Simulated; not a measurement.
# Y2CPI2, a composed functional: a self-consistent calculation at fixed positions

Program: an electronic-structure code (development build), plane waves with its own PAW datasets. The cell is a crystal's, with a point defect. It was generated, and needn't be a real material.

## Input

Lengths are in Å, energies in eV and positions fractional. Keys for the starting density, mixing and convergence are left out.

```yaml
crystal:
  lattice:
    - [-0.018337, 3.949003, -0.025645]
    - [3.74302, -1.991515, 0.061863]
    - [0.421292, 0.066406, -10.651395]
  atoms:
    - { symbol: "Y", position: [0.160551, 0.252987, 0.874535] }
    - { symbol: "Y", position: [0.861438, 0.686966, 0.14279] }
    - { symbol: C, position: [0.432746, 0.84943, 0.972541] }
    - { symbol: P, position: [0.603695, 0.168604, 0.03874] }
    - { symbol: I, position: [0.171093, 0.344585, 0.338185] }
    - { symbol: I, position: [0.883342, 0.717813, 0.651409] }
kpoints:
  mp_grid: { grid: [5, 5, 2], shift: [0.5, 0.0, 0.5] }
magnetization:
  spin_polarized: false
scf:
  occupations: { method: fermi_dirac }
  lower_state_search: "off"
hamiltonian:
  pseudopotentials: { kind: paw }
  xc: { exchange: { slater: 0.49, pbe: 0.51 }, correlation: pbe }
basis:
  ecutwfc: 420
```

## Result

- Free energy: -23345.8095 eV per cell, -3890.9683 eV per atom (its zero depends on the PAW datasets)
- Energy extrapolated to zero smearing: -23345.7811 eV per cell
- Valence electrons: 65
- k-points at the start of the run: 25
- Spin: not polarised

Electrons near each atom are the smooth valence density's integral over a sphere (radii in Å: Y 1.40, C 1.06, P 1.39, I 1.40). The spheres may overlap, only waves up to 11 Å⁻¹ are summed, and the values aren't ionic charges.

| Atom | Electrons |
|---|---|
| Y 1 | 8.90 |
| Y 2 | 9.14 |
| C 3 | 4.29 |
| P 4 | 6.24 |
| I 5 | 15.09 |
| I 6 | 15.06 |

Long-wave Fourier components of the smooth valence density, as its integral over the cell times exp(-iG·r), in electrons:

| h k l | d, Å | Re | Im |
|---|---|---|---|
| 0 0 1 | 10.655 | 3.85 | -1.76 |
| 0 0 2 | 5.328 | -6.27 | -1.16 |
| 0 1 0 | 3.733 | -8.86 | 1.46 |
| 0 1 1 | 3.552 | -3.73 | 3.32 |
| 0 0 3 | 3.552 | 16.9 | 3.66 |
| 1 -1 0 | 3.504 | 14.4 | -1.39 |
| 0 1 -1 | 3.494 | 15.1 | -7.46 |
| 1 0 0 | 3.477 | 16.6 | -2.58 |
| 1 -1 -1 | 3.330 | -14.2 | -1.81 |
| 1 0 1 | 3.328 | -13.7 | 1.76 |
| 1 -1 1 | 3.328 | 4.19 | 1.50 |
| 1 0 -1 | 3.282 | -0.29 | -1.12 |
| 0 1 2 | 3.096 | 31.7 | -1.32 |
| 0 1 -2 | 3.020 | -19.7 | 1.04 |

This state isn't known to be the ground state.
